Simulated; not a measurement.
# Fe5Th, r2SCAN: a self-consistent calculation at fixed positions

Program: an electronic-structure code (development build), plane waves with its own PAW datasets. The cell is a known structure type with other elements put in, at an estimated volume. It was generated, and needn't be a real material.

## Input

Lengths are in Å, energies in eV and positions fractional. Keys for the starting density, mixing and convergence are left out.

```yaml
crystal:
  lattice:
    - [2.486236, 4.306283, 0.0]
    - [-2.486236, 4.306283, 0.0]
    - [0.0, 0.0, 4.16064]
  atoms:
    - { symbol: Fe, position: [0.3333, 0.3334, 0.0] }
    - { symbol: Fe, position: [0.6666, 0.6667, 0.0] }
    - { symbol: Fe, position: [0.5, 0.5, 0.5] }
    - { symbol: Fe, position: [0.5, 0.0, 0.5] }
    - { symbol: Fe, position: [0.0, 0.5, 0.5] }
    - { symbol: Th, position: [0.0, 0.0, 0.0] }
kpoints:
  mp_grid: { grid: [4, 4, 4], shift: [0.0, 0.0, 0.0] }
magnetization:
  spin_polarized: false
scf:
  occupations: { method: fermi_dirac }
  lower_state_search: "off"
hamiltonian:
  pseudopotentials: { kind: paw }
  xc: r2scan
basis:
  ecutwfc: 500
```

## Result

- Free energy: -35669.5315 eV per cell, -5944.9219 eV per atom (its zero depends on the PAW datasets)
- Energy extrapolated to zero smearing: -35669.2704 eV per cell
- Valence electrons: 92
- k-points at the start of the run: 21
- Spin: not polarised

Electrons near each atom are the smooth valence density's integral over a sphere (radii in Å: Fe 1.40, Th 1.40). The spheres may overlap, only waves up to 11 Å⁻¹ are summed, and the values aren't ionic charges.

| Atom | Electrons |
|---|---|
| Fe 1 | 15.95 |
| Fe 2 | 15.95 |
| Fe 3 | 15.95 |
| Fe 4 | 15.95 |
| Fe 5 | 15.95 |
| Th 6 | 8.63 |

Long-wave Fourier components of the smooth valence density, as its integral over the cell times exp(-iG·r), in electrons:

| h k l | d, Å | Re | Im |
|---|---|---|---|
| 0 1 0 | 4.306 | -20.2 | 0.00 |
| 1 0 0 | 4.306 | -20.2 | 0.00 |
| 1 1 0 | 4.306 | -20.2 | 0.00 |
| 0 0 1 | 4.161 | -6.83 | 0.00 |
| 0 1 1 | 2.992 | 3.77 | 0.00 |
| 0 1 -1 | 2.992 | 3.77 | 0.00 |
| 1 0 1 | 2.992 | 3.77 | 0.00 |
| 1 0 -1 | 2.992 | 3.77 | 0.00 |
| 1 1 1 | 2.992 | 3.77 | 0.00 |
| 1 1 -1 | 2.992 | 3.77 | 0.00 |
| 1 -1 0 | 2.486 | 12.4 | 0.01 |
| 1 2 0 | 2.486 | 12.4 | -0.01 |
| 2 1 0 | 2.486 | 12.4 | 0.01 |
| 0 2 0 | 2.153 | 19.3 | 0.01 |

This state isn't known to be the ground state.
